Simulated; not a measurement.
# Cu2Ca2Sb2, r2SCAN: a self-consistent calculation at fixed positions

Program: an electronic-structure code (development build), plane waves with its own PAW datasets. The cell is a known structure type with other elements put in, at an estimated volume. It was generated, and needn't be a real material.

## Input

Lengths are in Å, energies in eV and positions fractional. Keys for the starting density, mixing and convergence are left out.

```yaml
crystal:
  lattice:
    - [2.23806, 3.876431, 0.0]
    - [-2.23806, 3.876431, 0.0]
    - [0.0, 0.0, 7.569366]
  atoms:
    - { symbol: Cu, position: [0.3333, 0.3334, 0.25] }
    - { symbol: Cu, position: [0.6666, 0.6667, 0.75] }
    - { symbol: Ca, position: [0.0, 0.0, 0.0] }
    - { symbol: Ca, position: [0.0, 0.0, 0.5] }
    - { symbol: Sb, position: [0.3333, 0.3334, 0.75] }
    - { symbol: Sb, position: [0.6666, 0.6667, 0.25] }
kpoints:
  mp_grid: { grid: [5, 5, 3], shift: [0.0, 0.0, 0.0] }
magnetization:
  spin_polarized: false
scf:
  occupations: { method: fermi_dirac }
  lower_state_search: "off"
hamiltonian:
  pseudopotentials: { kind: paw }
  xc: r2scan
basis:
  ecutwfc: 500
```

## Result

- Free energy: -29908.5944 eV per cell, -4984.7657 eV per atom (its zero depends on the PAW datasets)
- Energy extrapolated to zero smearing: -29908.5851 eV per cell
- Valence electrons: 88
- k-points at the start of the run: 18
- Spin: not polarised

Electrons near each atom are the smooth valence density's integral over a sphere (radii in Å: Cu 1.40, Ca 1.40, Sb 1.40). The spheres may overlap, only waves up to 11 Å⁻¹ are summed, and the values aren't ionic charges.

| Atom | Electrons |
|---|---|
| Cu 1 | 18.57 |
| Cu 2 | 18.57 |
| Ca 3 | 8.49 |
| Ca 4 | 8.49 |
| Sb 5 | 13.35 |
| Sb 6 | 13.35 |

Long-wave Fourier components of the smooth valence density, as its integral over the cell times exp(-iG·r), in electrons:

| h k l | d, Å | Re | Im |
|---|---|---|---|
| 0 1 0 | 3.876 | -13.4 | 0.01 |
| 1 0 0 | 3.876 | -13.4 | -0.01 |
| 1 1 0 | 3.876 | -13.4 | 0.00 |
| 0 0 2 | 3.785 | -39.7 | 0.00 |
| 0 1 1 | 3.450 | -9.52 | 0.00 |
| 0 1 -1 | 3.450 | 9.52 | 0.00 |
| 1 0 1 | 3.450 | -9.52 | 0.00 |
| 1 0 -1 | 3.450 | 9.52 | 0.00 |
| 1 1 1 | 3.450 | 9.52 | 0.00 |
| 1 1 -1 | 3.450 | -9.52 | 0.00 |
| 0 1 2 | 2.708 | 32.2 | -0.01 |
| 0 1 -2 | 2.708 | 32.2 | -0.01 |
| 1 0 2 | 2.708 | 32.2 | 0.01 |
| 1 0 -2 | 2.708 | 32.2 | 0.01 |

This state isn't known to be the ground state.
